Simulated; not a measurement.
# O7Zn2V2, PBE +U: a self-consistent calculation at fixed positions

Program: an electronic-structure code (development build), plane waves with its own PAW datasets. The cell matches entry 1537547 of the Crystallography Open Database, at 0.967 times its volume per atom.

## Input

Lengths are in Å, energies in eV and positions fractional. Keys for the starting density, mixing and convergence are left out.

```yaml
crystal:
  lattice:
    - [3.42730696, 4.1723522, 0.0]
    - [3.42730696, -4.1723522, 0.0]
    - [1.56015538, 0.0, -4.72522817]
  atoms:
    - { symbol: O, position: [0.4091, 0.4091, 0.795] }
    - { symbol: O, position: [0.5909, 0.5909, 0.205] }
    - { symbol: O, position: [0.367, 0.0632, 0.2915] }
    - { symbol: O, position: [0.9368, 0.633, 0.7085] }
    - { symbol: O, position: [0.633, 0.9368, 0.7085] }
    - { symbol: O, position: [0.0632, 0.367, 0.2915] }
    - { symbol: Zn, position: [0.3158, 0.6842, 0.5] }
    - { symbol: Zn, position: [0.6842, 0.3158, 0.5] }
    - { symbol: V, position: [0.2174, 0.2174, 0.0951] }
    - { symbol: V, position: [0.7826, 0.7826, 0.9049] }
    - { symbol: O, position: [0.0, 0.0, 0.0] }
kpoints:
  mp_grid: { grid: [4, 4, 4], shift: [0.0, 0.0, 0.0] }
magnetization:
  spin_polarized: true
scf:
  occupations: { method: fermi_dirac }
hamiltonian:
  pseudopotentials: { kind: paw }
  xc: pbe
  hubbard:
    projectors: all-electron-ortho-atomic
    sites: [{ species: V, l: d, u_eff: 2.33 }]
basis:
  ecutwfc: 420
```

## Result

- Free energy: -16433.1527 eV per cell, -1493.9230 eV per atom (its zero depends on the PAW datasets)
- Energy extrapolated to zero smearing: -16433.1527 eV per cell
- Valence electrons: 92
- k-points at the start of the run: 24
- Spin: collinear, with every site's spin moment under 0.01 μB

Electrons near each atom are the smooth valence density's integral over a sphere (radii in Å: O 0.95, Zn 1.40, V 1.40). The spheres may overlap, only waves up to 11 Å⁻¹ are summed, and the values aren't ionic charges.

| Atom | Electrons |
|---|---|
| O 1 | 5.82 |
| O 2 | 5.82 |
| O 3 | 5.84 |
| O 4 | 5.84 |
| O 5 | 5.84 |
| O 6 | 5.84 |
| Zn 7 | 11.30 |
| Zn 8 | 11.30 |
| V 9 | 15.96 |
| V 10 | 15.96 |
| O 11 | 5.90 |

Long-wave Fourier components of the smooth valence density, as the integral over the cell of the density times exp(-iG·r), in electrons:

| h k l | d, Å | Re | Im |
|---|---|---|---|
| 0 1 0 | 5.132 | -4.88 | 0.00 |
| 1 0 0 | 5.132 | -4.88 | 0.00 |
| 0 0 1 | 4.725 | -0.06 | 0.00 |
| 1 -1 0 | 4.172 | 15.4 | 0.00 |
| 0 1 1 | 4.004 | -3.60 | 0.00 |
| 1 0 1 | 4.004 | -3.60 | 0.00 |
| 1 1 0 | 3.255 | -6.91 | 0.00 |
| 1 1 1 | 3.188 | -39.7 | 0.00 |
| 1 -1 1 | 3.128 | 34.1 | 0.00 |
| 1 -1 -1 | 3.128 | 34.1 | 0.00 |
| 0 1 -1 | 3.114 | 25.9 | 0.00 |
| 1 0 -1 | 3.114 | 25.9 | 0.00 |
| 0 2 0 | 2.566 | -11.6 | 0.00 |
| 2 0 0 | 2.566 | -11.6 | 0.00 |

This state isn't known to be the ground state.
